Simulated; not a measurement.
# Pd2Hf4, PBE: a self-consistent calculation at fixed positions

Program: an electronic-structure code (development build), plane waves with its own PAW datasets. The cell is a known structure type with other elements put in, at an estimated volume. It was generated, and needn't be a real material.

## Input

Lengths are in Å, energies in eV and positions fractional. Keys for the starting density, mixing and convergence are left out.

```yaml
crystal:
  lattice:
    - [-3.236842, 3.236842, 2.65416]
    - [3.236842, -3.236842, 2.65416]
    - [3.236842, 3.236842, -2.65416]
  atoms:
    - { symbol: Pd, position: [0.25, 0.25, 0.0] }
    - { symbol: Pd, position: [0.75, 0.75, 0.0] }
    - { symbol: Hf, position: [0.663, 0.163, 0.826] }
    - { symbol: Hf, position: [0.163, 0.337, 0.5] }
    - { symbol: Hf, position: [0.337, 0.837, 0.174] }
    - { symbol: Hf, position: [0.837, 0.663, 0.5] }
kpoints:
  mp_grid: { grid: [5, 5, 4], shift: [0.5, 0.5, 0.0] }
magnetization:
  spin_polarized: false
scf:
  occupations: { method: fermi_dirac }
  lower_state_search: "off"
hamiltonian:
  pseudopotentials: { kind: paw }
  xc: pbe
basis:
  ecutwfc: 420
```

## Result

- Free energy: -76833.5446 eV per cell, -12805.5908 eV per atom (its zero depends on the PAW datasets)
- Energy extrapolated to zero smearing: -76833.4474 eV per cell
- Valence electrons: 140
- k-points at the start of the run: 33
- Spin: not polarised

Electrons near each atom are the smooth valence density's integral over a sphere (radii in Å: Pd 1.40, Hf 1.40). The spheres may overlap, only waves up to 11 Å⁻¹ are summed, and the values aren't ionic charges.

| Atom | Electrons |
|---|---|
| Pd 1 | 17.76 |
| Pd 2 | 17.76 |
| Hf 3 | 24.07 |
| Hf 4 | 24.07 |
| Hf 5 | 24.07 |
| Hf 6 | 24.07 |

Long-wave Fourier components of the smooth valence density, as the integral over the cell of the density times exp(-iG·r), in electrons:

| h k l | d, Å | Re | Im |
|---|---|---|---|
| 0 0 1 | 4.578 | 6.26 | 0.00 |
| 1 -1 0 | 4.578 | 6.26 | 0.00 |
| 1 -1 1 | 3.237 | -8.91 | 0.00 |
| 1 -1 -1 | 3.237 | -8.91 | 0.00 |
| 1 1 -1 | 2.654 | 42.6 | 0.00 |
| 0 1 -2 | 2.542 | -46.5 | 0.00 |
| 1 0 1 | 2.542 | -46.5 | 0.00 |
| 1 0 -2 | 2.542 | 46.5 | 0.00 |
| 2 -1 0 | 2.542 | 46.5 | 0.00 |
| 0 1 1 | 2.542 | 46.5 | 0.00 |
| 1 -2 0 | 2.542 | -46.5 | 0.00 |
| 1 -2 1 | 2.542 | 46.5 | 0.00 |
| 2 -1 -1 | 2.542 | -46.5 | 0.00 |
| 1 1 0 | 2.296 | -32.9 | 0.00 |

This state isn't known to be the ground state.
